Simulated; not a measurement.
# In2LiNi, r2SCAN: a self-consistent calculation at fixed positions

Program: an electronic-structure code (development build), plane waves with its own PAW datasets. The cell is a known structure type with other elements put in, then strained and with its atoms displaced. It was generated, and needn't be a real material.

## Input

Lengths are in Å, energies in eV and positions fractional. Keys for the starting density, mixing and convergence are left out.

```yaml
crystal:
  lattice:
    - [-0.047092, 3.309517, 3.289124]
    - [3.170558, 0.006413, 3.235618]
    - [3.071085, 3.156538, 0.105886]
  atoms:
    - { symbol: In, position: [0.215709, 0.257623, 0.255166] }
    - { symbol: In, position: [0.745539, 0.757397, 0.760389] }
    - { symbol: Li, position: [0.999761, 0.000846, 0.013802] }
    - { symbol: Ni, position: [0.503735, 0.51398, 0.486447] }
kpoints:
  mp_grid: { grid: [5, 5, 5], shift: [0.0, 0.5, 0.5] }
magnetization:
  spin_polarized: false
scf:
  occupations: { method: fermi_dirac }
  lower_state_search: "off"
hamiltonian:
  pseudopotentials: { kind: paw }
  xc: r2scan
basis:
  ecutwfc: 500
```

## Result

- Free energy: -17274.9936 eV per cell, -4318.7484 eV per atom (its zero depends on the PAW datasets)
- Energy extrapolated to zero smearing: -17274.9704 eV per cell
- Valence electrons: 47
- k-points at the start of the run: 63
- Spin: not polarised

Electrons near each atom are the smooth valence density's integral over a sphere (radii in Å: In 1.40, Li 1.40, Ni 1.38). The spheres may overlap, only waves up to 11 Å⁻¹ are summed, and the values aren't ionic charges.

| Atom | Electrons |
|---|---|
| In 1 | 11.56 |
| In 2 | 11.57 |
| Li 3 | 2.96 |
| Ni 4 | 17.60 |

Long-wave Fourier components of the smooth valence density, as its integral over the cell times exp(-iG·r), in electrons:

| h k l | d, Å | Re | Im |
|---|---|---|---|
| 1 0 0 | 3.783 | -11.3 | 0.57 |
| 1 1 1 | 3.709 | -14.8 | 0.15 |
| 0 1 0 | 3.703 | -12.8 | 1.31 |
| 0 0 1 | 3.550 | -12.3 | -1.46 |
| 1 0 1 | 3.224 | 0.10 | -0.47 |
| 1 1 0 | 3.206 | 0.05 | -2.77 |
| 0 1 1 | 3.142 | 0.19 | 1.30 |
| 2 1 1 | 2.333 | 24.6 | 0.94 |
| 1 -1 0 | 2.304 | 24.4 | 2.67 |
| 1 2 1 | 2.265 | 24.1 | -1.70 |
| 1 0 -1 | 2.224 | 23.5 | 0.75 |
| 0 1 -1 | 2.219 | 23.6 | -1.81 |
| 1 1 2 | 2.199 | 23.4 | 0.15 |
| 2 0 1 | 1.989 | -10.8 | -0.90 |

This state isn't known to be the ground state.
